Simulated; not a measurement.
# Lu3GeGa2Mn3, a composed functional: a self-consistent calculation at fixed positions

Program: an electronic-structure code (development build), plane waves with its own PAW datasets. The cell is a known structure type with other elements put in, at an estimated volume. It was generated, and needn't be a real material.

## Input

Lengths are in Å, energies in eV and positions fractional. Keys for the starting density, mixing and convergence are left out.

```yaml
crystal:
  lattice:
    - [3.464659, 6.000963, 0.0]
    - [-3.464659, 6.000963, 0.0]
    - [0.0, 0.0, 4.228728]
  atoms:
    - { symbol: Lu, position: [0.566, 0.434, 0.5] }
    - { symbol: Lu, position: [0.434, 0.0, 0.5] }
    - { symbol: Lu, position: [0.0, 0.566, 0.5] }
    - { symbol: Ge, position: [0.0, 0.0, 0.5] }
    - { symbol: Ga, position: [0.3333, 0.3334, 0.0] }
    - { symbol: Ga, position: [0.6667, 0.6666, 0.0] }
    - { symbol: Mn, position: [0.249, 0.751, 0.0] }
    - { symbol: Mn, position: [0.751, 0.0, 0.0] }
    - { symbol: Mn, position: [0.0, 0.249, 0.0] }
kpoints:
  mp_grid: { grid: [3, 3, 4], shift: [0.0, 0.0, 0.5] }
magnetization:
  spin_polarized: false
scf:
  occupations: { method: fermi_dirac }
  lower_state_search: "off"
hamiltonian:
  pseudopotentials: { kind: paw }
  xc: { exchange: b88, correlation: vwn5 }
basis:
  ecutwfc: 420
```

## Result

- Free energy: -68345.9515 eV per cell, -7593.9946 eV per atom (its zero depends on the PAW datasets)
- Energy extrapolated to zero smearing: -68345.6500 eV per cell
- Valence electrons: 160
- k-points at the start of the run: 8
- Spin: not polarised

Electrons near each atom are the smooth valence density's integral over a sphere (radii in Å: Lu 1.40, Ge 1.40, Ga 1.40, Mn 1.40). The spheres may overlap, only waves up to 11 Å⁻¹ are summed, and the values aren't ionic charges.

| Atom | Electrons |
|---|---|
| Lu 1 | 22.86 |
| Lu 2 | 22.86 |
| Lu 3 | 22.86 |
| Ge 4 | 12.96 |
| Ga 5 | 12.27 |
| Ga 6 | 12.27 |
| Mn 7 | 14.35 |
| Mn 8 | 14.35 |
| Mn 9 | 14.35 |

Long-wave Fourier components of the smooth valence density, as its integral over the cell times exp(-iG·r), in electrons:

| h k l | d, Å | Re | Im |
|---|---|---|---|
| 0 1 0 | 6.001 | -3.98 | 0.00 |
| 1 0 0 | 6.001 | -3.96 | 0.00 |
| 1 1 0 | 6.001 | -3.96 | 0.00 |
| 0 0 1 | 4.229 | -13.5 | 0.00 |
| 1 2 0 | 3.465 | -2.48 | -6.05 |
| 1 -1 0 | 3.465 | -2.48 | -6.05 |
| 2 1 0 | 3.465 | -2.48 | 6.05 |
| 0 1 1 | 3.457 | 6.47 | 0.00 |
| 0 1 -1 | 3.457 | 6.47 | 0.00 |
| 1 0 1 | 3.457 | 6.49 | 0.00 |
| 1 0 -1 | 3.457 | 6.49 | 0.00 |
| 1 1 1 | 3.457 | 6.49 | 0.00 |
| 1 1 -1 | 3.457 | 6.49 | 0.00 |
| 0 2 0 | 3.001 | 30.5 | 0.00 |

This state isn't known to be the ground state.
